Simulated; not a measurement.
# Cd2Mg2C4O12, a composed functional: a self-consistent calculation at fixed positions

Program: an electronic-structure code (development build), plane waves with its own PAW datasets. The cell is disordered. It was generated, and needn't be a real material.

## Input

Lengths are in Å, energies in eV and positions fractional. Keys for the starting density, mixing and convergence are left out.

```yaml
crystal:
  lattice:
    - [5.39932, 0.300028, 0.854565]
    - [-0.19299, 5.765914, -0.410322]
    - [1.135177, -0.670641, 7.647633]
  atoms:
    - { symbol: Cd, position: [0.031407, 0.091237, 0.7819] }
    - { symbol: Cd, position: [0.139842, 0.575534, 0.553881] }
    - { symbol: Mg, position: [0.883541, 0.805415, 0.315201] }
    - { symbol: Mg, position: [0.578478, 0.047171, 0.116034] }
    - { symbol: C, position: [0.471992, 0.927952, 0.573486] }
    - { symbol: C, position: [0.448713, 0.507547, 0.068932] }
    - { symbol: C, position: [0.173011, 0.325893, 0.237411] }
    - { symbol: C, position: [0.158195, 0.472557, 0.947401] }
    - { symbol: O, position: [0.222264, 0.842237, 0.028583] }
    - { symbol: O, position: [0.793704, 0.468329, 0.104132] }
    - { symbol: O, position: [0.431222, 0.206921, 0.449256] }
    - { symbol: O, position: [0.77307, 0.30696, 0.59396] }
    - { symbol: O, position: [0.568302, 0.216491, 0.844063] }
    - { symbol: O, position: [0.725185, 0.818068, 0.686087] }
    - { symbol: O, position: [0.284778, 0.912167, 0.386434] }
    - { symbol: O, position: [0.792464, 0.479764, 0.826292] }
    - { symbol: O, position: [0.476067, 0.640756, 0.834905] }
    - { symbol: O, position: [0.930959, 0.745415, 0.945136] }
    - { symbol: O, position: [0.40225, 0.354945, 0.696317] }
    - { symbol: O, position: [0.608887, 0.569689, 0.532997] }
kpoints:
  mp_grid: { grid: [4, 3, 3], shift: [0.5, 0.0, 0.0] }
magnetization:
  spin_polarized: false
scf:
  occupations: { method: fermi_dirac }
  lower_state_search: "off"
hamiltonian:
  pseudopotentials: { kind: paw }
  xc:
    exchange: { pbe: { weight: 1.0, kappa: 0.459, mu: 0.1102 } }
    correlation: { pbe: { weight: 1.0, beta: 0.0493 } }
basis:
  ecutwfc: 420
```

## Result

- Free energy: -27777.5006 eV per cell, -1388.8750 eV per atom (its zero depends on the PAW datasets)
- Energy extrapolated to zero smearing: -27777.2604 eV per cell
- Valence electrons: 148
- k-points at the start of the run: 18
- Spin: not polarised

Electrons near each atom are the smooth valence density's integral over a sphere (radii in Å: Cd 1.40, Mg 1.40, C 1.06, O 0.95). The spheres may overlap, only waves up to 11 Å⁻¹ are summed, and the values aren't ionic charges.

| Atom | Electrons |
|---|---|
| Cd 1 | 18.53 |
| Cd 2 | 18.54 |
| Mg 3 | 8.61 |
| Mg 4 | 8.65 |
| C 5 | 3.07 |
| C 6 | 3.04 |
| C 7 | 3.01 |
| C 8 | 3.07 |
| O 9 | 5.32 |
| O 10 | 5.33 |
| O 11 | 5.29 |
| O 12 | 5.25 |
| O 13 | 5.30 |
| O 14 | 5.32 |
| O 15 | 5.36 |
| O 16 | 5.28 |
| O 17 | 5.25 |
| O 18 | 5.34 |
| O 19 | 5.30 |
| O 20 | 5.29 |

Long-wave Fourier components of the smooth valence density, as its integral over the cell times exp(-iG·r), in electrons:

| h k l | d, Å | Re | Im |
|---|---|---|---|
| 0 0 1 | 7.309 | -6.84 | 28.8 |
| 0 1 0 | 5.698 | -6.74 | 4.78 |
| 1 0 0 | 5.224 | 7.53 | -1.94 |
| 1 0 1 | 5.019 | -1.40 | 19.2 |
| 0 1 -1 | 4.922 | -0.26 | 1.98 |
| 0 1 1 | 4.161 | 20.1 | -9.97 |
| 1 1 0 | 3.974 | 1.51 | 10.6 |
| 1 -1 1 | 3.881 | -5.90 | 9.36 |
| 1 0 -1 | 3.752 | 0.13 | 2.39 |
| 1 -1 0 | 3.738 | -0.51 | -10.1 |
| 1 1 1 | 3.661 | 15.1 | 6.52 |
| 0 0 2 | 3.655 | 2.54 | -4.27 |
| 1 0 2 | 3.531 | -5.85 | -3.76 |
| 0 1 -2 | 3.348 | -17.9 | 1.24 |

This state isn't known to be the ground state.
